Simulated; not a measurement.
# IGa2, r2SCAN: a self-consistent calculation at fixed positions

Program: an electronic-structure code (development build), plane waves with its own PAW datasets. The cell is a known structure type with other elements put in, at an estimated volume. It was generated, and needn't be a real material.

## Input

Lengths are in Å, energies in eV and positions fractional. Keys for the starting density, mixing and convergence are left out.

```yaml
crystal:
  lattice:
    - [0.0, 3.28563, 3.28563]
    - [3.28563, 0.0, 3.28563]
    - [3.28563, 3.28563, 0.0]
  atoms:
    - { symbol: I, position: [0.0, 0.0, 0.0] }
    - { symbol: Ga, position: [0.25, 0.25, 0.25] }
    - { symbol: Ga, position: [0.75, 0.75, 0.75] }
kpoints:
  mp_grid: { grid: [5, 5, 5], shift: [0.0, 0.0, 0.0] }
magnetization:
  spin_polarized: false
scf:
  occupations: { method: fermi_dirac }
  lower_state_search: "off"
hamiltonian:
  pseudopotentials: { kind: paw }
  xc: r2scan
basis:
  ecutwfc: 500
```

## Result

- Free energy: -15105.7829 eV per cell, -5035.2610 eV per atom (its zero depends on the PAW datasets)
- Energy extrapolated to zero smearing: -15105.7391 eV per cell
- Valence electrons: 43
- k-points at the start of the run: 10
- Spin: not polarised

Electrons near each atom are the smooth valence density's integral over a sphere (radii in Å: I 1.40, Ga 1.40). The spheres may overlap, only waves up to 11 Å⁻¹ are summed, and the values aren't ionic charges.

| Atom | Electrons |
|---|---|
| I 1 | 15.07 |
| Ga 2 | 11.93 |
| Ga 3 | 11.93 |

Long-wave Fourier components of the smooth valence density, as its integral over the cell times exp(-iG·r), in electrons:

| h k l | d, Å | Re | Im |
|---|---|---|---|
| 0 0 1 | 3.794 | 11.9 | 0.00 |
| 0 1 0 | 3.794 | 11.9 | 0.00 |
| 1 0 0 | 3.794 | 11.9 | 0.00 |
| 1 1 1 | 3.794 | 11.9 | 0.00 |
| 0 1 1 | 3.286 | -8.20 | 0.00 |
| 1 0 1 | 3.286 | -8.20 | 0.00 |
| 1 1 0 | 3.286 | -8.20 | 0.00 |
| 0 1 -1 | 2.323 | 23.3 | 0.00 |
| 1 0 -1 | 2.323 | 23.3 | 0.00 |
| 1 1 2 | 2.323 | 23.3 | 0.00 |
| 1 2 1 | 2.323 | 23.3 | 0.00 |
| 1 -1 0 | 2.323 | 23.3 | 0.00 |
| 2 1 1 | 2.323 | 23.3 | 0.00 |
| 0 1 2 | 1.981 | 6.34 | 0.00 |

This state isn't known to be the ground state.
